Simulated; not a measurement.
# Li2SiF6, PBE: a self-consistent calculation at fixed positions

Program: an electronic-structure code (development build), plane waves with its own PAW datasets. The cell is a known structure type with other elements put in, then strained and with its atoms displaced. It was generated, and needn't be a real material.

## Input

Lengths are in Å, energies in eV and positions fractional. Keys for the starting density, mixing and convergence are left out.

```yaml
crystal:
  lattice:
    - [3.024148, 5.276904, -0.046982]
    - [-2.971135, 5.246297, -0.001246]
    - [-0.037924, -0.023088, 5.05216]
  atoms:
    - { symbol: Li, position: [0.340049, 0.335975, 0.308449] }
    - { symbol: Li, position: [0.668749, 0.636415, 0.691675] }
    - { symbol: Si, position: [0.018708, 0.967116, 0.016004] }
    - { symbol: F, position: [0.167109, 0.675366, 0.7963] }
    - { symbol: F, position: [0.16159, 0.125335, 0.785168] }
    - { symbol: F, position: [0.719808, 0.122314, 0.757678] }
    - { symbol: F, position: [0.867511, 0.291657, 0.235481] }
    - { symbol: F, position: [0.263366, 0.856728, 0.193162] }
    - { symbol: F, position: [0.858415, 0.851939, 0.197281] }
kpoints:
  mp_grid: { grid: [4, 4, 4], shift: [0.0, 0.0, 0.0] }
magnetization:
  spin_polarized: false
scf:
  occupations: { method: fermi_dirac }
  lower_state_search: "off"
hamiltonian:
  pseudopotentials: { kind: paw }
  xc: pbe
basis:
  ecutwfc: 420
```

## Result

- Free energy: -5901.5733 eV per cell, -655.7304 eV per atom (its zero depends on the PAW datasets)
- Energy extrapolated to zero smearing: -5901.5733 eV per cell
- Valence electrons: 52
- k-points at the start of the run: 36
- Spin: not polarised

Electrons near each atom are the smooth valence density's integral over a sphere (radii in Å: Li 1.40, Si 1.40, F 0.96). The spheres may overlap, only waves up to 11 Å⁻¹ are summed, and the values aren't ionic charges.

| Atom | Electrons |
|---|---|
| Li 1 | 2.03 |
| Li 2 | 2.03 |
| Si 3 | 5.70 |
| F 4 | 6.68 |
| F 5 | 6.65 |
| F 6 | 6.64 |
| F 7 | 6.65 |
| F 8 | 6.84 |
| F 9 | 6.74 |

Long-wave Fourier components of the smooth valence density, as its integral over the cell times exp(-iG·r), in electrons:

| h k l | d, Å | Re | Im |
|---|---|---|---|
| 1 1 0 | 5.261 | 13.0 | 1.02 |
| 1 0 0 | 5.231 | 13.6 | -1.56 |
| 0 1 0 | 5.186 | 12.3 | 0.78 |
| 0 0 1 | 5.052 | 9.24 | 0.29 |
| 1 0 -1 | 3.666 | 0.40 | -0.30 |
| 1 1 -1 | 3.660 | 8.21 | 1.33 |
| 0 1 1 | 3.634 | 8.20 | 3.60 |
| 1 1 1 | 3.627 | -0.53 | -0.24 |
| 0 1 -1 | 3.603 | 0.99 | 3.21 |
| 1 0 1 | 3.602 | 9.08 | -5.06 |
| 2 1 0 | 3.041 | -4.30 | -2.24 |
| 1 2 0 | 3.014 | -5.64 | 0.94 |
| 1 -1 0 | 2.997 | -4.49 | 0.19 |
| 2 2 0 | 2.631 | -16.6 | -0.73 |

This state isn't known to be the ground state.
